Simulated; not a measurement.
# Ag2K2F8, PBEsol: a self-consistent calculation at fixed positions

Program: an electronic-structure code (development build), plane waves with its own PAW datasets. The cell matches entry 4027806 of the Crystallography Open Database, at 0.988 times its volume per atom.

## Input

Lengths are in Å, energies in eV and positions fractional. Keys for the starting density, mixing and convergence are left out.

```yaml
crystal:
  lattice:
    - [0.0, 5.824368, 0.0]
    - [5.824368, 0.0, 0.0]
    - [2.912184, 2.912184, -5.754141]
  atoms:
    - { symbol: Ag, position: [0.5, 0.0, 0.0] }
    - { symbol: Ag, position: [0.0, 0.5, 0.0] }
    - { symbol: K, position: [0.25, 0.25, 0.5] }
    - { symbol: K, position: [0.75, 0.75, 0.5] }
    - { symbol: F, position: [0.7768, 0.2768, 0.7716] }
    - { symbol: F, position: [0.2768, 0.4516, 0.7716] }
    - { symbol: F, position: [0.4516, 0.9516, 0.7716] }
    - { symbol: F, position: [0.9516, 0.7768, 0.7716] }
    - { symbol: F, position: [0.7232, 0.5484, 0.2284] }
    - { symbol: F, position: [0.2232, 0.7232, 0.2284] }
    - { symbol: F, position: [0.0484, 0.2232, 0.2284] }
    - { symbol: F, position: [0.5484, 0.0484, 0.2284] }
kpoints:
  mp_grid: { grid: [4, 4, 3], shift: [0.5, 0.5, 0.0] }
magnetization:
  spin_polarized: false
scf:
  occupations: { method: methfessel_paxton, width: 0.1674 }
  lower_state_search: "off"
hamiltonian:
  pseudopotentials: { kind: paw }
  xc: pbesol
basis:
  ecutwfc: 420
```

## Result

- Free energy: -24478.5934 eV per cell, -2039.8828 eV per atom (its zero depends on the PAW datasets)
- Energy extrapolated to zero smearing: -24478.5934 eV per cell
- Valence electrons: 112
- k-points at the start of the run: 16
- Spin: not polarised

Electrons near each atom are the smooth valence density's integral over a sphere (radii in Å: Ag 1.40, K 1.40, F 0.96). The spheres may overlap, only waves up to 11 Å⁻¹ are summed, and the values aren't ionic charges.

| Atom | Electrons |
|---|---|
| Ag 1 | 18.89 |
| Ag 2 | 18.89 |
| K 3 | 7.86 |
| K 4 | 7.86 |
| F 5 | 6.69 |
| F 6 | 6.69 |
| F 7 | 6.69 |
| F 8 | 6.69 |
| F 9 | 6.69 |
| F 10 | 6.69 |
| F 11 | 6.69 |
| F 12 | 6.69 |

Long-wave Fourier components of the smooth valence density, as its integral over the cell times exp(-iG·r), in electrons:

| h k l | d, Å | Re | Im |
|---|---|---|---|
| 0 0 1 | 5.754 | 25.4 | 0.00 |
| 1 1 1 | 4.119 | -30.3 | 0.00 |
| 1 -1 0 | 4.119 | -30.3 | 0.00 |
| 1 1 0 | 3.349 | -39.4 | 0.00 |
| 1 1 2 | 3.349 | -39.4 | 0.00 |
| 1 -1 1 | 3.349 | -39.4 | 0.00 |
| 1 -1 -1 | 3.349 | -39.4 | 0.00 |
| 0 2 1 | 2.912 | 14.6 | 0.00 |
| 2 0 1 | 2.912 | 14.6 | 0.00 |
| 0 0 2 | 2.877 | -7.31 | 0.00 |
| 0 2 0 | 2.598 | 10.8 | 0.00 |
| 0 2 2 | 2.598 | 10.8 | 0.00 |
| 2 0 0 | 2.598 | 10.8 | 0.00 |
| 2 0 2 | 2.598 | 10.8 | 0.00 |

This state isn't known to be the ground state.
